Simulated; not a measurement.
# P6N10, r2SCAN: a self-consistent calculation at fixed positions

Program: an electronic-structure code (development build), plane waves with its own PAW datasets. The cell is a slab in vacuum. It was generated, and needn't be a real material.

## Input

Lengths are in Å, energies in eV and positions fractional. Keys for the starting density, mixing and convergence are left out.

```yaml
crystal:
  lattice:
    - [5.165417, 0.0, 0.0]
    - [1.662565, 8.838458, 0.0]
    - [0.0, 0.0, 21.3654624]
  atoms:
    - { symbol: P, position: [0.681874, 0.922312, 0.50666488] }
    - { symbol: P, position: [0.88575, 0.349664, 0.60216167] }
    - { symbol: P, position: [0.936108, 0.686776, 0.39783834] }
    - { symbol: P, position: [0.376836, 0.163598, 0.42656315] }
    - { symbol: P, position: [0.250444, 0.746544, 0.49245556] }
    - { symbol: P, position: [0.793787, 0.244683, 0.47703268] }
    - { symbol: "N", position: [0.290131, 0.610911, 0.54802012] }
    - { symbol: "N", position: [0.080689, 0.184725, 0.44314811] }
    - { symbol: "N", position: [0.786926, 0.54733, 0.39845973] }
    - { symbol: "N", position: [0.788238, 0.909915, 0.5799055] }
    - { symbol: "N", position: [0.407832, 0.866176, 0.4796289] }
    - { symbol: "N", position: [0.753828, 0.321576, 0.54030868] }
    - { symbol: "N", position: [0.929823, 0.792241, 0.46052287] }
    - { symbol: "N", position: [0.542633, 0.336225, 0.4268067] }
    - { symbol: "N", position: [0.263421, 0.649552, 0.42570447] }
    - { symbol: "N", position: [0.616913, 0.097833, 0.47173236] }
kpoints:
  mp_grid: { grid: [4, 2, 1], shift: [0.0, 0.0, 0.0] }
magnetization:
  spin_polarized: false
scf:
  occupations: { method: fermi_dirac }
  lower_state_search: "off"
hamiltonian:
  pseudopotentials: { kind: paw }
  xc: r2scan
efield:
  axis: 3
  dipole_correction: true
basis:
  ecutwfc: 500
```

## Result

- Free energy: -8385.7519 eV per cell, -524.1095 eV per atom (its zero depends on the PAW datasets)
- Energy extrapolated to zero smearing: -8385.5249 eV per cell
- Valence electrons: 80
- k-points at the start of the run: 6
- Spin: not polarised

Electrons near each atom are the smooth valence density's integral over a sphere (radii in Å: P 1.39, N 1.02). The spheres may overlap, only waves up to 11 Å⁻¹ are summed, and the values aren't ionic charges.

| Atom | Electrons |
|---|---|
| P 1 | 6.63 |
| P 2 | 4.97 |
| P 3 | 6.45 |
| P 4 | 6.49 |
| P 5 | 7.60 |
| P 6 | 7.34 |
| N 7 | 4.60 |
| N 8 | 5.31 |
| N 9 | 4.70 |
| N 10 | 4.68 |
| N 11 | 5.39 |
| N 12 | 5.43 |
| N 13 | 5.29 |
| N 14 | 4.78 |
| N 15 | 4.94 |
| N 16 | 5.48 |

Long-wave Fourier components of the smooth valence density, as its integral over the cell times exp(-iG·r), in electrons:

| h k l | d, Å | Re | Im |
|---|---|---|---|
| 0 0 1 | 21.366 | -72.8 | -9.67 |
| 0 0 2 | 10.683 | 53.9 | 16.6 |
| 0 1 0 | 8.838 | 0.49 | 2.59 |
| 0 1 1 | 8.167 | -0.75 | -0.20 |
| 0 1 -1 | 8.167 | -3.23 | -4.68 |
| 0 0 3 | 7.122 | -30.1 | -19.1 |
| 0 1 2 | 6.810 | 4.40 | -0.87 |
| 0 1 -2 | 6.810 | 6.90 | 5.03 |
| 0 1 3 | 5.545 | -9.74 | -0.43 |
| 0 1 -3 | 5.545 | -9.24 | -3.10 |
| 0 0 4 | 5.341 | 8.77 | 17.4 |
| 1 0 0 | 5.076 | -0.23 | 9.63 |
| 1 0 1 | 4.939 | -1.07 | -7.15 |
| 1 0 -1 | 4.939 | 3.31 | -9.02 |

This state isn't known to be the ground state.
